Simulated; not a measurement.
# CaSnB2O6, a composed functional: a self-consistent calculation at fixed positions

Program: an electronic-structure code (development build), plane waves with its own PAW datasets. The cell is strained, with displaced atoms. It was generated, and needn't be a real material.

## Input

Lengths are in Å, energies in eV and positions fractional. Keys for the starting density, mixing and convergence are left out.

```yaml
crystal:
  lattice:
    - [2.3888, 3.986457, -0.136958]
    - [-2.53061, 4.068331, -0.108541]
    - [-2.514694, 1.227013, 5.219845]
  atoms:
    - { symbol: Ca, position: [0.98703, 0.998182, 0.995386] }
    - { symbol: Sn, position: [0.499646, 0.004717, 0.497818] }
    - { symbol: B, position: [0.238987, 0.507174, 0.730239] }
    - { symbol: B, position: [0.741016, 0.447429, 0.292148] }
    - { symbol: O, position: [0.538954, 0.195563, 0.731206] }
    - { symbol: O, position: [0.259464, 0.761089, 0.734068] }
    - { symbol: O, position: [0.938959, 0.550941, 0.691876] }
    - { symbol: O, position: [0.576293, 0.725994, 0.279057] }
    - { symbol: O, position: [0.702645, 0.220483, 0.266914] }
    - { symbol: O, position: [0.073442, 0.455418, 0.258566] }
kpoints:
  mp_grid: { grid: [5, 5, 4], shift: [0.5, 0.5, 0.5] }
magnetization:
  spin_polarized: false
scf:
  occupations: { method: fermi_dirac }
  lower_state_search: "off"
hamiltonian:
  pseudopotentials: { kind: paw }
  xc: { exchange: r2scan, correlation: pbe }
basis:
  ecutwfc: 500
```

## Result

- Free energy: -11592.1970 eV per cell, -1159.2197 eV per atom (its zero depends on the PAW datasets)
- Energy extrapolated to zero smearing: -11592.1970 eV per cell
- Valence electrons: 66
- k-points at the start of the run: 50
- Spin: not polarised

Electrons near each atom are the smooth valence density's integral over a sphere (radii in Å: Ca 1.40, Sn 1.40, B 1.15, O 0.95). The spheres may overlap, only waves up to 11 Å⁻¹ are summed, and the values aren't ionic charges.

| Atom | Electrons |
|---|---|
| Ca 1 | 8.63 |
| Sn 2 | 12.87 |
| B 3 | 5.72 |
| B 4 | 6.51 |
| O 5 | 5.95 |
| O 6 | 6.04 |
| O 7 | 6.06 |
| O 8 | 6.18 |
| O 9 | 6.15 |
| O 10 | 5.85 |

Long-wave Fourier components of the smooth valence density, as the integral over the cell of the density times exp(-iG·r), in electrons:

| h k l | d, Å | Re | Im |
|---|---|---|---|
| 0 0 1 | 5.239 | -9.17 | -0.23 |
| 0 1 1 | 4.092 | -4.33 | 2.00 |
| 1 0 0 | 3.955 | -4.84 | 3.62 |
| 1 1 0 | 3.953 | -5.04 | 3.62 |
| 0 1 0 | 3.779 | 5.43 | -0.09 |
| 1 0 -1 | 3.722 | 5.70 | -1.89 |
| 1 1 1 | 3.494 | 8.48 | 2.30 |
| 1 1 -1 | 2.899 | 21.4 | -0.98 |
| 0 1 2 | 2.860 | 21.0 | 2.31 |
| 1 0 1 | 2.789 | 20.4 | 0.30 |
| 0 0 2 | 2.619 | -12.9 | -1.01 |
| 0 1 -1 | 2.555 | 2.58 | -2.09 |
| 1 0 -2 | 2.554 | 1.66 | 1.22 |
| 1 -1 -1 | 2.458 | 3.79 | 5.50 |

This state isn't known to be the ground state.
